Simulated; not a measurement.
# Ga2Se2, r2SCAN: a self-consistent calculation at fixed positions

Program: an electronic-structure code (development build), plane waves with its own PAW datasets. The cell is a known structure type with other elements put in, at an estimated volume. It was generated, and needn't be a real material.

## Input

Lengths are in Å, energies in eV and positions fractional. Keys for the starting density, mixing and convergence are left out.

```yaml
crystal:
  lattice:
    - [3.696765, 0.0, 0.0]
    - [-1.848382, 3.201496, 0.0]
    - [-1.848382, 1.067165, 8.288724]
  atoms:
    - { symbol: Ga, position: [0.22101, 0.77899, 0.66303] }
    - { symbol: Ga, position: [0.77899, 0.22101, 0.33697] }
    - { symbol: Se, position: [0.3843, 0.6157, 0.1529] }
    - { symbol: Se, position: [0.6157, 0.3843, 0.8471] }
kpoints:
  mp_grid: { grid: [6, 6, 2], shift: [0.0, 0.0, 0.5] }
magnetization:
  spin_polarized: false
scf:
  occupations: { method: fermi_dirac }
  lower_state_search: "off"
hamiltonian:
  pseudopotentials: { kind: paw }
  xc: r2scan
basis:
  ecutwfc: 500
```

## Result

- Free energy: -18537.4664 eV per cell, -4634.3666 eV per atom (its zero depends on the PAW datasets)
- Energy extrapolated to zero smearing: -18537.4357 eV per cell
- Valence electrons: 58
- k-points at the start of the run: 21
- Spin: not polarised

Electrons near each atom are the smooth valence density's integral over a sphere (radii in Å: Ga 1.40, Se 1.40). The spheres may overlap, only waves up to 11 Å⁻¹ are summed, and the values aren't ionic charges.

| Atom | Electrons |
|---|---|
| Ga 1 | 11.74 |
| Ga 2 | 11.74 |
| Se 3 | 14.96 |
| Se 4 | 14.96 |

Long-wave Fourier components of the smooth valence density, as the integral over the cell of the density times exp(-iG·r), in electrons:

| h k l | d, Å | Re | Im |
|---|---|---|---|
| 0 0 1 | 8.289 | 4.63 | 0.00 |
| 0 0 2 | 4.144 | -18.5 | 0.00 |
| 1 0 0 | 3.175 | -13.5 | 0.00 |
| 0 1 0 | 3.175 | -13.5 | 0.00 |
| 1 -1 -1 | 3.175 | -13.5 | 0.00 |
| 0 1 1 | 3.100 | -14.5 | 0.00 |
| 1 0 -1 | 3.100 | -14.5 | 0.00 |
| 1 -1 0 | 3.100 | -14.5 | 0.00 |
| 1 0 1 | 2.846 | -7.31 | 0.00 |
| 1 -1 -2 | 2.846 | -7.31 | 0.00 |
| 0 1 -1 | 2.846 | -7.31 | 0.00 |
| 0 0 3 | 2.763 | -2.81 | 0.00 |
| 1 0 -2 | 2.692 | 31.2 | 0.00 |
| 1 -1 1 | 2.692 | 31.2 | 0.00 |

This state isn't known to be the ground state.
